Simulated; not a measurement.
# I2O2Br2, BLYP: a self-consistent calculation at fixed positions

Program: an electronic-structure code (development build), plane waves with its own PAW datasets. The cell is a known structure type with other elements put in, at an estimated volume. It was generated, and needn't be a real material.

## Input

Lengths are in Å, energies in eV and positions fractional. Keys for the starting density, mixing and convergence are left out.

```yaml
crystal:
  lattice:
    - [4.142061, 0.0, 0.0]
    - [0.0, 3.589786, 0.0]
    - [0.0, 0.0, 8.233175]
  atoms:
    - { symbol: I, position: [0.0, 0.5, 0.121] }
    - { symbol: I, position: [0.5, 0.0, 0.879] }
    - { symbol: O, position: [0.0, 0.0, 0.97] }
    - { symbol: O, position: [0.5, 0.5, 0.03] }
    - { symbol: Br, position: [0.0, 0.0, 0.345] }
    - { symbol: Br, position: [0.5, 0.5, 0.655] }
kpoints:
  mp_grid: { grid: [4, 5, 3], shift: [0.5, 0.5, 0.0] }
magnetization:
  spin_polarized: false
scf:
  occupations: { method: fermi_dirac }
  lower_state_search: "off"
hamiltonian:
  pseudopotentials: { kind: paw }
  xc: blyp
basis:
  ecutwfc: 420
```

## Result

- Free energy: -21777.0358 eV per cell, -3629.5060 eV per atom (its zero depends on the PAW datasets)
- Energy extrapolated to zero smearing: -21776.9866 eV per cell
- Valence electrons: 60
- k-points at the start of the run: 12
- Spin: not polarised

Electrons near each atom are the smooth valence density's integral over a sphere (radii in Å: I 1.40, O 0.95, Br 1.40). The spheres may overlap, only waves up to 11 Å⁻¹ are summed, and the values aren't ionic charges.

| Atom | Electrons |
|---|---|
| I 1 | 15.26 |
| I 2 | 15.26 |
| O 3 | 5.71 |
| O 4 | 5.71 |
| Br 5 | 6.19 |
| Br 6 | 6.19 |

Long-wave Fourier components of the smooth valence density, as its integral over the cell times exp(-iG·r), in electrons:

| h k l | d, Å | Re | Im |
|---|---|---|---|
| 0 0 1 | 8.233 | 26.8 | 0.00 |
| 0 0 2 | 4.117 | 7.48 | 0.00 |
| 1 0 1 | 3.700 | 0.00 | -20.6 |
| 1 0 -1 | 3.700 | 0.00 | 20.6 |
| 0 1 1 | 3.291 | 0.00 | 11.1 |
| 0 1 -1 | 3.291 | 0.00 | -11.1 |
| 1 0 2 | 2.920 | 0.00 | -11.3 |
| 1 0 -2 | 2.920 | 0.00 | 11.3 |
| 0 0 3 | 2.744 | -0.32 | 0.00 |
| 1 1 0 | 2.713 | -5.46 | 0.00 |
| 1 -1 0 | 2.713 | -5.46 | 0.00 |
| 0 1 2 | 2.706 | 0.00 | 25.7 |
| 0 1 -2 | 2.706 | 0.00 | -25.7 |
| 1 1 1 | 2.576 | -7.11 | 0.00 |

This state isn't known to be the ground state.
